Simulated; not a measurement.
# CH4, BLYP: a self-consistent calculation at fixed positions

Program: an electronic-structure code (development build), plane waves with its own PAW datasets. The system is an isolated atom, molecule or cluster in a periodic box.

## Input

Lengths are in Å, energies in eV and positions fractional. Keys for the starting density, mixing and convergence are left out.

```yaml
crystal:
  lattice:
    - [9.202438, 0.0, 0.0]
    - [0.0, 9.108687, 0.0]
    - [0.0, 0.0, 8.945315]
  atoms:
    - { symbol: C, position: [0.529988775, 0.508701708, 0.485471641] }
    - { symbol: H, position: [0.407572454, 0.495302251, 0.510655632] }
    - { symbol: H, position: [0.592427546, 0.499689232, 0.580712308] }
    - { symbol: H, position: [0.541303108, 0.588232595, 0.421513012] }
    - { symbol: H, position: [0.551587112, 0.411767405, 0.419287692] }
kpoints:
  mp_grid: { grid: [1, 1, 1], shift: [0.0, 0.0, 0.0] }
magnetization:
  spin_polarized: false
scf:
  occupations: { method: fixed }
  lower_state_search: "off"
hamiltonian:
  pseudopotentials: { kind: paw }
  xc: blyp
basis:
  ecutwfc: 420
```

## Result

- Free energy: -315.9472 eV per cell, -63.1894 eV per atom (its zero depends on the PAW datasets)
- Valence electrons: 8
- k-points at the start of the run: 1
- Spin: not polarised

Electrons near each atom are the smooth valence density's integral over a sphere (radii in Å: C 1.06, H 0.66). The spheres may overlap, only waves up to 11 Å⁻¹ are summed, and the values aren't ionic charges.

| Atom | Electrons |
|---|---|
| C 1 | 4.78 |
| H 2 | 0.80 |
| H 3 | 0.95 |
| H 4 | 1.11 |
| H 5 | 0.89 |

Long-wave Fourier components of the smooth valence density, as its integral over the cell times exp(-iG·r), in electrons:

| h k l | d, Å | Re | Im |
|---|---|---|---|
| 1 0 0 | 9.202 | -7.15 | 1.25 |
| 0 1 0 | 9.109 | -7.30 | 0.18 |
| 0 0 1 | 8.945 | -7.22 | -0.72 |
| 1 1 0 | 6.474 | 6.51 | -1.29 |
| 1 -1 0 | 6.474 | 6.55 | -0.93 |
| 1 0 1 | 6.414 | 6.58 | -0.35 |
| 1 0 -1 | 6.414 | 6.35 | -1.79 |
| 0 1 1 | 6.382 | 6.61 | 0.39 |
| 0 1 -1 | 6.382 | 6.61 | -0.75 |
| 1 1 1 | 5.244 | -5.98 | 0.54 |
| 1 1 -1 | 5.244 | -5.81 | 1.72 |
| 1 -1 1 | 5.244 | -6.01 | 0.22 |
| 1 -1 -1 | 5.244 | -5.87 | 1.34 |
| 2 0 0 | 4.601 | 5.07 | -2.08 |

This state isn't known to be the ground state.
